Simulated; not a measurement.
# S7P2Hg2, PBE: a self-consistent calculation at fixed positions

Program: an electronic-structure code (development build), plane waves with its own PAW datasets. The cell is strained, with displaced atoms. It was generated, and needn't be a real material.

## Input

Lengths are in Å, energies in eV and positions fractional. Keys for the starting density, mixing and convergence are left out.

```yaml
crystal:
  lattice:
    - [-0.009163, 6.184236, 0.085011]
    - [5.603304, -3.100678, -0.039303]
    - [1.994675, -0.118256, -7.683789]
  atoms:
    - { symbol: S, position: [0.732389, 0.012867, 0.783994] }
    - { symbol: S, position: [0.690249, 0.923661, 0.258545] }
    - { symbol: S, position: [0.627531, 0.540077, 0.668837] }
    - { symbol: S, position: [0.15537, 0.519799, 0.341805] }
    - { symbol: P, position: [0.892074, 0.835774, 0.741879] }
    - { symbol: P, position: [0.117318, 0.227885, 0.250458] }
    - { symbol: Hg, position: [0.214568, 0.436116, 0.80988] }
    - { symbol: Hg, position: [0.832101, 0.58198, 0.188488] }
    - { symbol: S, position: [0.102982, 0.741064, 0.904201] }
    - { symbol: S, position: [0.379186, 0.267707, 0.097699] }
    - { symbol: S, position: [0.241483, 0.976325, 0.504948] }
kpoints:
  mp_grid: { grid: [4, 4, 3], shift: [0.5, 0.5, 0.5] }
magnetization:
  spin_polarized: false
scf:
  occupations: { method: fermi_dirac }
  lower_state_search: "off"
hamiltonian:
  pseudopotentials: { kind: paw }
  xc: pbe
basis:
  ecutwfc: 420
```

## Result

- Free energy: -35451.2050 eV per cell, -3222.8368 eV per atom (its zero depends on the PAW datasets)
- Energy extrapolated to zero smearing: -35451.2022 eV per cell
- Valence electrons: 92
- k-points at the start of the run: 24
- Spin: not polarised

Electrons near each atom are the smooth valence density's integral over a sphere (radii in Å: S 1.32, P 1.39, Hg 1.40). The spheres may overlap, only waves up to 11 Å⁻¹ are summed, and the values aren't ionic charges.

| Atom | Electrons |
|---|---|
| S 1 | 5.44 |
| S 2 | 5.02 |
| S 3 | 5.43 |
| S 4 | 5.36 |
| P 5 | 5.55 |
| P 6 | 5.01 |
| Hg 7 | 18.48 |
| Hg 8 | 18.52 |
| S 9 | 5.49 |
| S 10 | 5.51 |
| S 11 | 5.02 |

Long-wave Fourier components of the smooth valence density, as the integral over the cell of the density times exp(-iG·r), in electrons:

| h k l | d, Å | Re | Im |
|---|---|---|---|
| 0 0 1 | 7.683 | 12.1 | 0.25 |
| 0 1 0 | 5.420 | -24.5 | 5.52 |
| 1 0 0 | 5.380 | 15.1 | -3.97 |
| 1 -1 0 | 5.360 | 9.59 | -0.13 |
| 0 1 1 | 5.067 | -6.60 | -0.11 |
| 1 -1 -1 | 4.740 | 22.8 | -4.92 |
| 1 0 1 | 4.629 | 21.9 | -3.49 |
| 1 0 -1 | 4.215 | -13.1 | 3.80 |
| 1 -1 1 | 4.118 | -19.5 | 3.00 |
| 0 1 -1 | 3.983 | -14.7 | -1.48 |
| 0 0 2 | 3.841 | -30.2 | 1.29 |
| 0 1 2 | 3.587 | 20.1 | -1.04 |
| 1 -1 -2 | 3.369 | 17.8 | -4.24 |
| 1 0 2 | 3.284 | 11.5 | -3.86 |

This state isn't known to be the ground state.
